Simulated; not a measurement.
# Cu2Se2, r2SCAN: a self-consistent calculation at fixed positions

Program: an electronic-structure code (development build), plane waves with its own PAW datasets. The cell is a known structure type with other elements put in, at an estimated volume. It was generated, and needn't be a real material.

## Input

Lengths are in Å, energies in eV and positions fractional. Keys for the starting density, mixing and convergence are left out.

```yaml
crystal:
  lattice:
    - [2.83841338, 2.11186398, 0.0]
    - [2.83841338, -2.11186398, 0.0]
    - [0.92584348, 0.0, -6.14905346]
  atoms:
    - { symbol: Cu, position: [0.5, 0.0, 0.0] }
    - { symbol: Cu, position: [0.0, 0.5, 0.5] }
    - { symbol: Se, position: [0.4517, 0.5483, 0.75] }
    - { symbol: Se, position: [0.5483, 0.4517, 0.25] }
kpoints:
  mp_grid: { grid: [5, 5, 3], shift: [0.0, 0.0, 0.5] }
magnetization:
  spin_polarized: false
scf:
  occupations: { method: fermi_dirac }
  lower_state_search: "off"
hamiltonian:
  pseudopotentials: { kind: paw }
  xc: r2scan
basis:
  ecutwfc: 500
```

## Result

- Free energy: -24219.2607 eV per cell, -6054.8152 eV per atom (its zero depends on the PAW datasets)
- Energy extrapolated to zero smearing: -24219.2442 eV per cell
- Valence electrons: 70
- k-points at the start of the run: 24
- Spin: not polarised

Electrons near each atom are the smooth valence density's integral over a sphere (radii in Å: Cu 1.40, Se 1.40). The spheres may overlap, only waves up to 11 Å⁻¹ are summed, and the values aren't ionic charges.

| Atom | Electrons |
|---|---|
| Cu 1 | 18.72 |
| Cu 2 | 18.72 |
| Se 3 | 15.21 |
| Se 4 | 15.21 |

Long-wave Fourier components of the smooth valence density, as its integral over the cell times exp(-iG·r), in electrons:

| h k l | d, Å | Re | Im |
|---|---|---|---|
| 0 1 0 | 3.375 | -22.3 | 0.00 |
| 1 0 0 | 3.375 | -22.3 | 0.00 |
| 0 1 1 | 3.077 | 22.9 | 0.00 |
| 1 0 1 | 3.077 | -22.9 | 0.00 |
| 0 0 2 | 3.075 | 7.18 | 0.00 |
| 0 1 -1 | 2.853 | 34.8 | 0.00 |
| 1 0 -1 | 2.853 | -34.8 | 0.00 |
| 1 1 0 | 2.807 | -7.42 | 0.00 |
| 0 1 2 | 2.381 | 17.5 | 0.00 |
| 1 0 2 | 2.381 | 17.5 | 0.00 |
| 1 1 2 | 2.246 | -42.2 | 0.00 |
| 1 0 -2 | 2.178 | 16.0 | 0.00 |
| 0 1 -2 | 2.178 | 16.0 | 0.00 |
| 1 -1 0 | 2.112 | -10.4 | 0.00 |

This state isn't known to be the ground state.
